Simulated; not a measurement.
# NiOsO2, PBE0: a self-consistent calculation at fixed positions

Program: an electronic-structure code (development build), plane waves with its own PAW datasets. The cell is a known structure type with other elements put in, at an estimated volume. It was generated, and needn't be a real material.

## Input

Lengths are in Å, energies in eV and positions fractional. Keys for the starting density, mixing and convergence are left out.

```yaml
crystal:
  lattice:
    - [2.81050326, 0.0, 0.0]
    - [-1.40525213, 2.43396907, 0.0]
    - [0.0, -1.62264304, 5.85561103]
  atoms:
    - { symbol: Ni, position: [0.5, 0.0, 0.5], spin: 2.0 }
    - { symbol: Os, position: [0.0, 0.0, 0.0], spin: 2.0 }
    - { symbol: O, position: [0.1155, 0.231, 0.3465] }
    - { symbol: O, position: [0.8845, 0.769, 0.6535] }
kpoints:
  mp_grid: { grid: [7, 8, 3], shift: [0, 0, 0] }
magnetization:
  spin_polarized: true
scf:
  occupations: { method: fermi_dirac }
hamiltonian:
  pseudopotentials: { kind: paw }
  xc: pbe0
basis:
  ecutwfc: 420
```

## Result

- Free energy: -18352.5362 eV per cell, -4588.1341 eV per atom (its zero depends on the PAW datasets)
- Energy extrapolated to zero smearing: -18352.5300 eV per cell
- Valence electrons: 46
- k-points at the start of the run: 85
- Spin: collinear
- Total spin moment of the cell: about -0.3 μB

Electrons near each atom are the smooth valence density's integral over a sphere (radii in Å: Ni 1.38, Os 1.40, O 0.95). The spheres may overlap, only waves up to 11 Å⁻¹ are summed, and the values aren't ionic charges. The spin moments are the program's own, from other spheres that don't overlap.

| Atom | Electrons | Spin moment, μB |
|---|---|---|
| Ni 1 | 19.40 | 1.20 |
| Os 2 | 14.84 | -0.92 |
| O 3 | 5.87 | -0.07 |
| O 4 | 5.87 | -0.07 |

Long-wave Fourier components of the smooth valence density, as its integral over the cell times exp(-iG·r), in electrons:

| h k l | d, Å | Re | Im |
|---|---|---|---|
| 0 0 1 | 5.856 | -9.23 | 0.00 |
| 0 0 2 | 2.928 | 19.1 | 0.00 |
| 0 1 -1 | 2.411 | 0.45 | 0.00 |
| 1 0 0 | 2.411 | 0.42 | 0.00 |
| 1 -1 0 | 2.411 | 0.44 | 0.00 |
| 0 1 0 | 2.346 | 19.2 | 0.00 |
| 1 -1 1 | 2.346 | 19.2 | 0.00 |
| 1 0 -1 | 2.346 | 19.2 | 0.00 |
| 0 1 -2 | 2.129 | 10.3 | 0.00 |
| 1 0 1 | 2.129 | 10.3 | 0.00 |
| 1 -1 -1 | 2.129 | 10.3 | 0.00 |
| 0 1 1 | 2.001 | -10.7 | 0.00 |
| 1 0 -2 | 2.001 | -10.7 | 0.00 |
| 1 -1 2 | 2.001 | -10.7 | 0.00 |

This state isn't known to be the ground state.
